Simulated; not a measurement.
# Cs6Na3V3Cl18, a composed functional: a self-consistent calculation at fixed positions

Program: an electronic-structure code (development build), plane waves with its own PAW datasets. The cell is a slab in vacuum. It was generated, and needn't be a real material.

## Input

Lengths are in Å, energies in eV and positions fractional. Keys for the starting density, mixing and convergence are left out.

```yaml
crystal:
  lattice:
    - [7.112748, 0.0, 0.0]
    - [3.53838, -6.564423, 0.0]
    - [0.0, 0.0, 34.03013944]
  atoms:
    - { symbol: Cs, position: [0.39084, 0.371416, 0.29484359] }
    - { symbol: Cs, position: [0.778207, 0.705154, 0.47659012] }
    - { symbol: Cs, position: [0.162176, 0.035233, 0.65609116] }
    - { symbol: Cs, position: [0.073051, 0.042052, 0.38648075] }
    - { symbol: Cs, position: [0.474932, 0.361189, 0.56740373] }
    - { symbol: Cs, position: [0.86574, 0.687466, 0.74665268] }
    - { symbol: Na, position: [0.734778, 0.693635, 0.34168668] }
    - { symbol: Na, position: [0.114331, 0.03773, 0.51961597] }
    - { symbol: Na, position: [0.51541, 0.358686, 0.70113912] }
    - { symbol: V, position: [0.048711, 0.033602, 0.24977858] }
    - { symbol: V, position: [0.434995, 0.36802, 0.42995516] }
    - { symbol: V, position: [0.813663, 0.690425, 0.61171694] }
    - { symbol: Cl, position: [0.105398, 0.531558, 0.3892995] }
    - { symbol: Cl, position: [0.483136, 0.867361, 0.56990938] }
    - { symbol: Cl, position: [0.880218, 0.194755, 0.75022142] }
    - { symbol: Cl, position: [0.568494, 0.068082, 0.38751423] }
    - { symbol: Cl, position: [0.96207, 0.392875, 0.56971291] }
    - { symbol: Cl, position: [0.351077, 0.717062, 0.74896007] }
    - { symbol: Cl, position: [0.371254, 0.882819, 0.29406219] }
    - { symbol: Cl, position: [0.745562, 0.222984, 0.47162636] }
    - { symbol: Cl, position: [0.13102, 0.556874, 0.65148535] }
    - { symbol: Cl, position: [0.897878, 0.345771, 0.29303051] }
    - { symbol: Cl, position: [0.284308, 0.691201, 0.47227856] }
    - { symbol: Cl, position: [0.660458, 0.017734, 0.65443956] }
    - { symbol: Cl, position: [0.903731, 0.881708, 0.29060918] }
    - { symbol: Cl, position: [0.28768, 0.208782, 0.47287604] }
    - { symbol: Cl, position: [0.681186, 0.536693, 0.65282654] }
    - { symbol: Cl, position: [0.57202, 0.528386, 0.3878964] }
    - { symbol: Cl, position: [0.967083, 0.848756, 0.56777603] }
    - { symbol: Cl, position: [0.343723, 0.19683, 0.74911348] }
kpoints:
  mp_grid: { grid: [3, 3, 1], shift: [0.0, 0.0, 0.0] }
magnetization:
  spin_polarized: false
scf:
  occupations: { method: fermi_dirac, width: 0.0445 }
  lower_state_search: "off"
hamiltonian:
  pseudopotentials: { kind: paw }
  xc: { exchange: rpbe, correlation: lda }
efield:
  axis: 3
  dipole_correction: true
basis:
  ecutwfc: 420
```

## Result

- Free energy: -67658.3441 eV per cell, -2255.2781 eV per atom (its zero depends on the PAW datasets)
- Energy extrapolated to zero smearing: -67658.0945 eV per cell
- Valence electrons: 246
- k-points at the start of the run: 5
- Spin: not polarised

Electrons near each atom are the smooth valence density's integral over a sphere (radii in Å: Cs 1.40, Na 1.40, V 1.40, Cl 1.28). The spheres may overlap, only waves up to 11 Å⁻¹ are summed, and the values aren't ionic charges.

| Atom | Electrons |
|---|---|
| Cs 1 | 6.70 |
| Cs 2 | 6.71 |
| Cs 3 | 6.71 |
| Cs 4 | 6.72 |
| Cs 5 | 6.71 |
| Cs 6 | 6.70 |
| Na 7 | 8.24 |
| Na 8 | 8.24 |
| Na 9 | 8.26 |
| V 10 | 11.78 |
| V 11 | 11.93 |
| V 12 | 11.92 |
| Cl 13 | 6.28 |
| Cl 14 | 6.27 |
| Cl 15 | 6.09 |
| Cl 16 | 6.28 |
| Cl 17 | 6.28 |
| Cl 18 | 6.12 |
| Cl 19 | 6.25 |
| Cl 20 | 6.29 |
| Cl 21 | 6.26 |
| Cl 22 | 6.25 |
| Cl 23 | 6.27 |
| Cl 24 | 6.25 |
| Cl 25 | 6.28 |
| Cl 26 | 6.29 |
| Cl 27 | 6.29 |
| Cl 28 | 6.32 |
| Cl 29 | 6.28 |
| Cl 30 | 6.10 |

Long-wave Fourier components of the smooth valence density, as the integral over the cell of the density times exp(-iG·r), in electrons:

| h k l | d, Å | Re | Im |
|---|---|---|---|
| 0 0 1 | 34.030 | -142 | 5.93 |
| 0 0 2 | 17.015 | -18.1 | 1.73 |
| 0 0 3 | 11.343 | 41.4 | -5.25 |
| 0 0 4 | 8.508 | 14.0 | -1.18 |
| 0 0 5 | 6.806 | -7.82 | -5.17 |
| 0 1 0 | 6.564 | -1.28 | -1.62 |
| 0 1 1 | 6.446 | 2.64 | -12.8 |
| 0 1 -1 | 6.446 | 12.8 | 11.7 |
| 1 0 0 | 6.261 | 3.60 | 4.34 |
| 1 1 0 | 6.247 | 4.39 | 2.64 |
| 1 0 1 | 6.158 | -3.21 | -10.5 |
| 1 0 -1 | 6.158 | 11.9 | 3.44 |
| 1 1 1 | 6.144 | -1.44 | -19.3 |
| 1 1 -1 | 6.144 | 9.56 | 6.46 |

This state isn't known to be the ground state.
